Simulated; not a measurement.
# MoO6CoSr2, a composed functional: a self-consistent calculation at fixed positions

Program: an electronic-structure code (development build), plane waves with its own PAW datasets. The cell matches entry 1541625 of the Crystallography Open Database, at 1.008 times its volume per atom.

## Input

Lengths are in Å, energies in eV and positions fractional. Keys for the starting density, mixing and convergence are left out.

```yaml
crystal:
  lattice:
    - [0.0, 3.96993273, 3.96993273]
    - [3.96993273, 0.0, 3.96993273]
    - [3.96993273, 3.96993273, 0.0]
  atoms:
    - { symbol: Mo, position: [0.0, 0.0, 0.0] }
    - { symbol: O, position: [0.75, 0.25, 0.25] }
    - { symbol: O, position: [0.25, 0.75, 0.25] }
    - { symbol: O, position: [0.25, 0.75, 0.75] }
    - { symbol: O, position: [0.75, 0.25, 0.75] }
    - { symbol: O, position: [0.25, 0.25, 0.75] }
    - { symbol: O, position: [0.75, 0.75, 0.25] }
    - { symbol: Co, position: [0.5, 0.5, 0.5] }
    - { symbol: Sr, position: [0.25, 0.25, 0.25] }
    - { symbol: Sr, position: [0.75, 0.75, 0.75] }
kpoints:
  mp_grid: { grid: [4, 4, 4], shift: [0.0, 0.0, 0.0] }
magnetization:
  spin_polarized: false
scf:
  occupations: { method: fermi_dirac }
  lower_state_search: "off"
hamiltonian:
  pseudopotentials: { kind: paw }
  xc:
    exchange: { pbe: { weight: 1.0, kappa: 0.827, mu: 0.2421 } }
    correlation: lda
basis:
  ecutwfc: 420
```

## Result

- Free energy: -20854.1494 eV per cell, -2085.4149 eV per atom (its zero depends on the PAW datasets)
- Energy extrapolated to zero smearing: -20854.0577 eV per cell
- Valence electrons: 87
- k-points at the start of the run: 8
- Spin: not polarised

Electrons near each atom are the smooth valence density's integral over a sphere (radii in Å: Mo 1.40, O 0.95, Co 1.39, Sr 1.40). The spheres may overlap, only waves up to 11 Å⁻¹ are summed, and the values aren't ionic charges.

| Atom | Electrons |
|---|---|
| Mo 1 | 13.23 |
| O 2 | 5.73 |
| O 3 | 5.73 |
| O 4 | 5.73 |
| O 5 | 5.73 |
| O 6 | 5.73 |
| O 7 | 5.73 |
| Co 8 | 17.14 |
| Sr 9 | 8.01 |
| Sr 10 | 8.01 |

Long-wave Fourier components of the smooth valence density, as its integral over the cell times exp(-iG·r), in electrons:

| h k l | d, Å | Re | Im |
|---|---|---|---|
| 0 0 1 | 4.584 | -4.28 | 0.00 |
| 0 1 0 | 4.584 | -4.28 | 0.00 |
| 1 0 0 | 4.584 | -4.28 | 0.00 |
| 1 1 1 | 4.584 | -4.28 | 0.00 |
| 0 1 1 | 3.970 | 21.6 | 0.00 |
| 1 0 1 | 3.970 | 21.6 | 0.00 |
| 1 1 0 | 3.970 | 21.6 | 0.00 |
| 0 1 -1 | 2.807 | 18.9 | 0.00 |
| 1 0 -1 | 2.807 | 18.9 | 0.00 |
| 1 1 2 | 2.807 | 18.9 | 0.00 |
| 1 2 1 | 2.807 | 18.9 | 0.00 |
| 1 -1 0 | 2.807 | 18.9 | 0.00 |
| 2 1 1 | 2.807 | 18.9 | 0.00 |
| 0 1 2 | 2.394 | -5.23 | 0.00 |

This state isn't known to be the ground state.
